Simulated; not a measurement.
# PbNiF6Co, PBE +U: a self-consistent calculation at fixed positions

Program: an electronic-structure code (development build), plane waves with its own PAW datasets. The cell is a crystal's, with a point defect. It was generated, and needn't be a real material.

## Input

Lengths are in Å, energies in eV and positions fractional. Keys for the starting density, mixing and convergence are left out.

```yaml
crystal:
  lattice:
    - [2.674803, 4.573945, -0.087859]
    - [-2.601226, 4.531465, -0.160331]
    - [0.040389, -3.163483, 5.117322]
  atoms:
    - { symbol: Pb, position: [0.503239, 0.521293, 0.514192] }
    - { symbol: Ni, position: [0.97753, 0.99781, 0.9841] }
    - { symbol: F, position: [0.230814, 0.623581, 0.76014] }
    - { symbol: F, position: [0.905031, 0.225913, 0.760035] }
    - { symbol: F, position: [0.623723, 0.906967, 0.748267] }
    - { symbol: F, position: [0.776567, 0.398701, 0.251259] }
    - { symbol: F, position: [0.097469, 0.747159, 0.21956] }
    - { symbol: F, position: [0.373344, 0.10469, 0.23679] }
    - { symbol: Co, position: [0.653458, 0.742132, 0.11354] }
  symmetry: { detect: false, time_reversal: true }
kpoints:
  mp_grid: { grid: [4, 4, 4], shift: [0.5, 0.0, 0.0] }
magnetization:
  spin_polarized: true
scf:
  occupations: { method: fermi_dirac }
  lower_state_search: "off"
hamiltonian:
  pseudopotentials: { kind: paw }
  xc: pbe
  hubbard:
    projectors: all-electron-ortho-atomic
    sites:
      - { species: Co, l: d, u_eff: 2.82 }
      - { species: Ni, l: d, u_eff: 5.78 }
basis:
  ecutwfc: 420
```

## Result

- Free energy: -27718.5728 eV per cell, -3079.8414 eV per atom (its zero depends on the PAW datasets)
- Energy extrapolated to zero smearing: -27718.5691 eV per cell
- Valence electrons: 91
- k-points at the start of the run: 32
- Spin: collinear
- Total spin moment of the cell: about 1.0 μB

Electrons near each atom are the smooth valence density's integral over a sphere (radii in Å: Pb 1.40, Ni 1.38, F 0.96, Co 1.39). The spheres may overlap, only waves up to 11 Å⁻¹ are summed, and the values aren't ionic charges. The spin moments are the program's own, from other spheres that don't overlap.

| Atom | Electrons | Spin moment, μB |
|---|---|---|
| Pb 1 | 12.18 | 0.00 |
| Ni 2 | 17.68 | -1.68 |
| F 3 | 6.71 | -0.01 |
| F 4 | 6.71 | -0.02 |
| F 5 | 6.79 | -0.03 |
| F 6 | 6.73 | 0.02 |
| F 7 | 6.72 | 0.01 |
| F 8 | 6.80 | 0.04 |
| Co 9 | 16.36 | 2.38 |

Long-wave Fourier components of the smooth valence density, as its integral over the cell times exp(-iG·r), in electrons:

| h k l | d, Å | Re | Im |
|---|---|---|---|
| 0 0 1 | 5.028 | 18.7 | -6.84 |
| 1 1 -1 | 4.419 | 6.09 | -13.3 |
| 1 0 0 | 4.394 | 0.38 | 13.8 |
| 0 1 0 | 4.279 | 6.20 | 15.9 |
| 0 1 -1 | 3.971 | 17.7 | 7.14 |
| 1 0 -1 | 3.930 | 15.2 | 3.59 |
| 1 1 0 | 3.806 | 14.7 | -7.11 |
| 1 1 -2 | 2.982 | 23.6 | -11.9 |
| 1 0 1 | 2.911 | 19.2 | 13.2 |
| 0 1 1 | 2.829 | 24.8 | 11.7 |
| 2 1 -1 | 2.648 | 16.0 | 7.35 |
| 1 -1 0 | 2.637 | 14.4 | 8.51 |
| 1 2 -1 | 2.609 | 14.6 | -1.95 |
| 0 1 -2 | 2.571 | -8.34 | -0.34 |

This state isn't known to be the ground state.
